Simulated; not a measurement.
# TeClCu3S3I, PBE: a self-consistent calculation at fixed positions

Program: an electronic-structure code (development build), plane waves with its own PAW datasets. The cell is a crystal's, with a point defect. It was generated, and needn't be a real material.

## Input

Lengths are in Å, energies in eV and positions fractional. Keys for the starting density, mixing and convergence are left out.

```yaml
crystal:
  lattice:
    - [3.982823, 2.281895, 3.769647]
    - [-3.91636, 2.265985, 3.708852]
    - [0.019453, -4.643621, 3.797921]
  atoms:
    - { symbol: Te, position: [0.252002, 0.256177, 0.251328] }
    - { symbol: Cl, position: [0.562282, 0.593094, 0.567622] }
    - { symbol: Cu, position: [0.783566, 0.205252, 0.790083] }
    - { symbol: Cu, position: [0.759143, 0.786544, 0.199827] }
    - { symbol: Cu, position: [0.18568, 0.809824, 0.745371] }
    - { symbol: S, position: [0.972004, 0.470916, 0.952718] }
    - { symbol: S, position: [0.99504, 0.964626, 0.449179] }
    - { symbol: S, position: [0.441733, 0.964245, 0.977079] }
    - { symbol: I, position: [0.23983, 0.727091, 0.200597] }
kpoints:
  mp_grid: { grid: [3, 3, 3], shift: [0.5, 0.0, 0.0] }
magnetization:
  spin_polarized: false
scf:
  occupations: { method: fermi_dirac }
  lower_state_search: "off"
hamiltonian:
  pseudopotentials: { kind: paw }
  xc: pbe
basis:
  ecutwfc: 420
```

## Result

- Free energy: -38148.3105 eV per cell, -4238.7012 eV per atom (its zero depends on the PAW datasets)
- Energy extrapolated to zero smearing: -38148.2284 eV per cell
- Valence electrons: 115
- k-points at the start of the run: 14
- Spin: not polarised

Electrons near each atom are the smooth valence density's integral over a sphere (radii in Å: Te 1.40, Cl 1.28, Cu 1.40, S 1.32, I 1.40). The spheres may overlap, only waves up to 11 Å⁻¹ are summed, and the values aren't ionic charges.

| Atom | Electrons |
|---|---|
| Te 1 | 14.07 |
| Cl 2 | 6.16 |
| Cu 3 | 18.16 |
| Cu 4 | 18.23 |
| Cu 5 | 18.41 |
| S 6 | 5.21 |
| S 7 | 5.44 |
| S 8 | 5.58 |
| I 9 | 15.46 |

Long-wave Fourier components of the smooth valence density, as its integral over the cell times exp(-iG·r), in electrons:

| h k l | d, Å | Re | Im |
|---|---|---|---|
| 0 0 1 | 5.941 | 13.1 | -6.39 |
| 1 0 0 | 5.880 | 12.0 | -7.81 |
| 0 1 0 | 5.796 | 12.2 | 21.7 |
| 1 0 1 | 4.399 | -7.91 | 8.93 |
| 0 1 1 | 4.348 | 16.4 | 6.93 |
| 1 1 0 | 4.334 | 17.4 | 2.71 |
| 1 0 -1 | 3.990 | 10.6 | -2.47 |
| 0 1 -1 | 3.975 | -12.5 | -4.19 |
| 1 -1 0 | 3.949 | -9.63 | 0.07 |
| 1 1 1 | 3.758 | -0.98 | 46.0 |
| 1 -1 1 | 3.296 | -7.12 | -35.6 |
| 1 1 -1 | 3.291 | -15.2 | -40.3 |
| 1 -1 -1 | 3.282 | -20.6 | 40.6 |
| 0 0 2 | 2.970 | -47.3 | -7.00 |

This state isn't known to be the ground state.
